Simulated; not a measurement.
# Si2DyIr2, r2SCAN: a self-consistent calculation at fixed positions

Program: an electronic-structure code (development build), plane waves with its own PAW datasets. The cell is a known structure type with other elements put in, then strained and with its atoms displaced. It was generated, and needn't be a real material.

## Input

Lengths are in Å, energies in eV and positions fractional. Keys for the starting density, mixing and convergence are left out.

```yaml
crystal:
  lattice:
    - [-0.003535, 4.120143, -0.051368]
    - [4.213277, -0.003535, 0.068089]
    - [2.022949, 2.120109, -4.883415]
  atoms:
    - { symbol: Si, position: [0.371489, 0.392156, 0.230043] }
    - { symbol: Si, position: [0.628821, 0.626474, 0.774611] }
    - { symbol: Dy, position: [0.041574, 0.013502, 0.969894] }
    - { symbol: Ir, position: [0.756659, 0.234528, 0.491038] }
    - { symbol: Ir, position: [0.229741, 0.748589, 0.493535] }
kpoints:
  mp_grid: { grid: [5, 5, 4], shift: [0.5, 0.0, 0.0] }
magnetization:
  spin_polarized: false
scf:
  occupations: { method: methfessel_paxton, width: 0.0115 }
hamiltonian:
  pseudopotentials: { kind: paw }
  xc: r2scan
basis:
  ecutwfc: 500
```

## Result

- Free energy: -35793.8168 eV per cell, -7158.7634 eV per atom (its zero depends on the PAW datasets)
- Energy extrapolated to zero smearing: -35793.8167 eV per cell
- Valence electrons: 62
- k-points at the start of the run: 51
- Spin: not polarised

Electrons near each atom are the smooth valence density's integral over a sphere (radii in Å: Si 1.40, Dy 1.40, Ir 1.40). The spheres may overlap, only waves up to 11 Å⁻¹ are summed, and the values aren't ionic charges.

| Atom | Electrons |
|---|---|
| Si 1 | 4.02 |
| Si 2 | 3.97 |
| Dy 3 | 17.84 |
| Ir 4 | 16.17 |
| Ir 5 | 16.18 |

Long-wave Fourier components of the smooth valence density, as its integral over the cell times exp(-iG·r), in electrons:

| h k l | d, Å | Re | Im |
|---|---|---|---|
| 0 0 1 | 4.889 | -10.8 | 1.72 |
| 0 1 0 | 3.915 | 13.0 | -1.03 |
| 1 0 1 | 3.830 | 9.74 | -1.20 |
| 0 1 1 | 3.823 | 10.5 | 1.60 |
| 1 0 0 | 3.762 | 13.6 | -3.68 |
| 1 -1 0 | 2.946 | -5.20 | -1.86 |
| 1 1 1 | 2.943 | -5.11 | -4.97 |
| 0 1 -1 | 2.619 | 11.0 | -3.11 |
| 1 0 2 | 2.588 | 12.8 | 1.46 |
| 1 -1 1 | 2.570 | 28.0 | 0.77 |
| 0 1 2 | 2.537 | 12.1 | 3.29 |
| 1 1 0 | 2.527 | 26.6 | -2.13 |
| 1 0 -1 | 2.525 | 9.01 | -4.78 |
| 1 1 2 | 2.516 | 27.2 | 3.45 |

This state isn't known to be the ground state.
